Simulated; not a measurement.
# O2LiCr, PBE: a self-consistent calculation at fixed positions

Program: an electronic-structure code (development build), plane waves with its own PAW datasets. The cell is strained, with displaced atoms. It was generated, and needn't be a real material.

## Input

Lengths are in Å, energies in eV and positions fractional. Keys for the starting density, mixing and convergence are left out.

```yaml
crystal:
  lattice:
    - [2.794895, -0.001248, -0.005441]
    - [-1.398528, 2.4351, -0.00152]
    - [-0.008301, -1.631099, 4.664352]
  atoms:
    - { symbol: O, position: [0.225214, 0.453717, 0.715792] }
    - { symbol: O, position: [0.768417, 0.562987, 0.292371] }
    - { symbol: Li, position: [0.059489, 0.043841, 0.971948] }
    - { symbol: Cr, position: [0.43465, 0.980019, 0.50436] }
kpoints:
  mp_grid: { grid: [7, 8, 4], shift: [0.0, 0.5, 0.5] }
magnetization:
  spin_polarized: false
scf:
  occupations: { method: fermi_dirac }
  lower_state_search: "off"
hamiltonian:
  pseudopotentials: { kind: paw }
  xc: pbe
basis:
  ecutwfc: 420
```

## Result

- Free energy: -4718.7063 eV per cell, -1179.6766 eV per atom (its zero depends on the PAW datasets)
- Energy extrapolated to zero smearing: -4718.6363 eV per cell
- Valence electrons: 29
- k-points at the start of the run: 112
- Spin: not polarised

Electrons near each atom are the smooth valence density's integral over a sphere (radii in Å: O 0.95, Li 1.40, Cr 1.40). The spheres may overlap, only waves up to 11 Å⁻¹ are summed, and the values aren't ionic charges.

| Atom | Electrons |
|---|---|
| O 1 | 5.89 |
| O 2 | 5.86 |
| Li 3 | 3.69 |
| Cr 4 | 15.42 |

Long-wave Fourier components of the smooth valence density, as the integral over the cell of the density times exp(-iG·r), in electrons:

| h k l | d, Å | Re | Im |
|---|---|---|---|
| 0 0 1 | 4.662 | -11.8 | 0.79 |
| 0 1 -1 | 2.400 | -7.15 | -1.93 |
| 1 -1 0 | 2.390 | -4.41 | -2.28 |
| 1 0 0 | 2.385 | -4.70 | -3.77 |
| 0 0 2 | 2.331 | 2.71 | 0.48 |
| 0 1 0 | 2.297 | 2.36 | 0.87 |
| 1 0 -1 | 2.293 | 1.12 | 2.06 |
| 1 -1 1 | 2.290 | 1.81 | 1.75 |
| 0 1 -2 | 2.001 | 13.7 | 0.32 |
| 1 -1 -1 | 1.994 | 13.2 | 2.16 |
| 1 0 1 | 1.987 | 13.2 | 2.15 |
| 1 0 -2 | 1.836 | -2.51 | -3.54 |
| 0 1 1 | 1.833 | -1.63 | -0.98 |
| 1 -1 2 | 1.831 | -3.05 | -1.00 |

This state isn't known to be the ground state. Spin polarisation was switched off, and a magnetic state may lie much lower.
